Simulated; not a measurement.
# Pr2O6Al2, a composed functional +U: a self-consistent calculation at fixed positions

Program: an electronic-structure code (development build), plane waves with its own PAW datasets. The cell is a slab in vacuum. It was generated, and needn't be a real material.

## Input

Lengths are in Å, energies in eV and positions fractional. Keys for the starting density, mixing and convergence are left out.

```yaml
crystal:
  lattice:
    - [5.249128, 0.0, 0.0]
    - [2.673958, -4.585109, 0.0]
    - [0.0, 0.0, 20.0441186]
  atoms:
    - { symbol: Pr, position: [0.260927, 0.312874, 0.42527331] }
    - { symbol: Pr, position: [0.951436, 0.963529, 0.53207389] }
    - { symbol: O, position: [0.445311, 0.963941, 0.53661416] }
    - { symbol: O, position: [0.732323, 0.837815, 0.43149211] }
    - { symbol: O, position: [0.973941, 0.432707, 0.53587915] }
    - { symbol: O, position: [0.766452, 0.385576, 0.42406454] }
    - { symbol: O, position: [0.502914, 0.472642, 0.54055763] }
    - { symbol: O, position: [0.247005, 0.763469, 0.43088014] }
    - { symbol: Al, position: [0.278719, 0.33719, 0.57593546] }
    - { symbol: Al, position: [0.643066, 0.610949, 0.4809661] }
kpoints:
  mp_grid: { grid: [4, 4, 1], shift: [0.0, 0.0, 0.0] }
magnetization:
  spin_polarized: false
scf:
  occupations: { method: fermi_dirac }
hamiltonian:
  pseudopotentials: { kind: paw }
  xc:
    exchange: { pbe: { weight: 1.0, kappa: 1.239, mu: 0.1052 } }
    correlation: pbesol
  hubbard:
    projectors: all-electron-ortho-atomic
    sites: [{ species: Pr, l: f, u_eff: 7.34 }]
efield:
  axis: 3
  dipole_correction: true
basis:
  ecutwfc: 420
```

## Result

- Free energy: -18047.7073 eV per cell, -1804.7707 eV per atom (its zero depends on the PAW datasets)
- Energy extrapolated to zero smearing: -18047.6179 eV per cell
- Valence electrons: 68
- k-points at the start of the run: 10
- Spin: not polarised

Electrons near each atom are the smooth valence density's integral over a sphere (radii in Å: Pr 1.40, O 0.95, Al 1.40). The spheres may overlap, only waves up to 11 Å⁻¹ are summed, and the values aren't ionic charges.

| Atom | Electrons |
|---|---|
| Pr 1 | 10.30 |
| Pr 2 | 10.33 |
| O 3 | 5.70 |
| O 4 | 5.63 |
| O 5 | 5.86 |
| O 6 | 5.77 |
| O 7 | 5.79 |
| O 8 | 5.56 |
| Al 9 | 3.92 |
| Al 10 | 5.67 |

Eigenvalues of the Hubbard occupation matrices (for one spin):

- Pr 1 4f: 0.01 0.01 0.01 0.01 0.01 0.03 0.99
- Pr 2 4f: 0.01 0.01 0.01 0.01 0.02 0.02 0.99

Long-wave Fourier components of the smooth valence density, as the integral over the cell of the density times exp(-iG·r), in electrons:

| h k l | d, Å | Re | Im |
|---|---|---|---|
| 0 0 1 | 20.044 | -62.8 | -5.82 |
| 0 0 2 | 10.022 | 48.7 | 9.31 |
| 0 0 3 | 6.681 | -29.7 | -8.88 |
| 0 0 4 | 5.011 | 10.6 | 4.26 |
| 0 1 0 | 4.585 | -2.47 | -1.51 |
| 1 1 0 | 4.577 | -1.25 | -0.01 |
| 1 0 0 | 4.534 | 1.30 | -1.40 |
| 0 1 1 | 4.470 | 1.70 | 3.13 |
| 0 1 -1 | 4.470 | 2.07 | -1.01 |
| 1 1 1 | 4.462 | 1.03 | 2.04 |
| 1 1 -1 | 4.462 | 0.66 | -1.70 |
| 1 0 1 | 4.423 | -2.12 | 1.34 |
| 1 0 -1 | 4.423 | -0.55 | 0.64 |
| 0 1 2 | 4.170 | -0.24 | -3.53 |

This state isn't known to be the ground state. Spin polarisation was switched off, and a magnetic state may lie much lower.
